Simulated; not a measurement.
# BaSbAg2Se4, Hartree-Fock: a self-consistent calculation at fixed positions

Program: an electronic-structure code (development build), plane waves with its own PAW datasets. The cell is a known structure type with other elements put in, at an estimated volume. It was generated, and needn't be a real material.

## Input

Lengths are in Å, energies in eV and positions fractional. Keys for the starting density, mixing and convergence are left out.

```yaml
crystal:
  lattice:
    - [-3.629052, 3.824903, 4.252357]
    - [3.629052, -3.824903, 4.252357]
    - [3.629052, 3.824903, -4.252357]
  atoms:
    - { symbol: Ba, position: [0.0, 0.0, 0.0] }
    - { symbol: Sb, position: [0.5, 0.5, 0.0] }
    - { symbol: Ag, position: [0.69269, 0.19269, 0.5] }
    - { symbol: Ag, position: [0.30731, 0.80731, 0.5] }
    - { symbol: Se, position: [0.52386, 0.53313, 0.40103] }
    - { symbol: Se, position: [0.1321, 0.12283, 0.59897] }
    - { symbol: Se, position: [0.47614, 0.87717, 0.00927] }
    - { symbol: Se, position: [0.8679, 0.46687, 0.99073] }
kpoints:
  mp_grid: { grid: [2, 2, 2], shift: [0, 0, 0] }
magnetization:
  spin_polarized: false
scf:
  occupations: { method: fermi_dirac }
hamiltonian:
  pseudopotentials: { kind: paw }
  xc: hf
basis:
  ecutwfc: 420
```

## Result

The hybrid ran on the mesh above. Its free energy and density were then corrected to a 3×3×4 mesh, by adding the change that a PBE run showed between the two meshes.

- Free energy: -49097.0158 eV per cell, -6137.1270 eV per atom (its zero depends on the PAW datasets)
- Valence electrons: 127
- k-points at the start of the run: 5
- Spin: not polarised

Electrons near each atom are the smooth valence density's integral over a sphere (radii in Å: Ba 1.40, Sb 1.40, Ag 1.40, Se 1.40). The spheres may overlap, only waves up to 11 Å⁻¹ are summed, and the values aren't ionic charges.

| Atom | Electrons |
|---|---|
| Ba 1 | 7.22 |
| Sb 2 | 13.01 |
| Ag 3 | 18.00 |
| Ag 4 | 18.00 |
| Se 5 | 15.11 |
| Se 6 | 15.11 |
| Se 7 | 15.11 |
| Se 8 | 15.11 |

Long-wave Fourier components of the smooth valence density, as its integral over the cell times exp(-iG·r), in electrons:

| h k l | d, Å | Re | Im |
|---|---|---|---|
| 0 1 -1 | 5.688 | -26.2 | 0.00 |
| 1 0 0 | 5.688 | -26.2 | 0.00 |
| 0 1 0 | 5.521 | -1.18 | 0.00 |
| 1 0 -1 | 5.521 | -1.18 | 0.00 |
| 0 0 1 | 5.265 | -9.13 | 0.00 |
| 1 -1 0 | 5.265 | -9.13 | 0.00 |
| 1 1 -1 | 4.252 | -35.8 | 0.00 |
| 1 -1 1 | 3.825 | 5.51 | 0.00 |
| 1 -1 -1 | 3.629 | 1.79 | 0.00 |
| 0 2 -1 | 3.308 | 31.3 | 35.0 |
| 1 1 0 | 3.308 | 31.3 | -35.0 |
| 1 1 -2 | 3.308 | 31.3 | -35.0 |
| 2 0 -1 | 3.308 | 31.3 | 35.0 |
| 0 1 -2 | 3.144 | 8.46 | 24.1 |

This state isn't known to be the ground state.
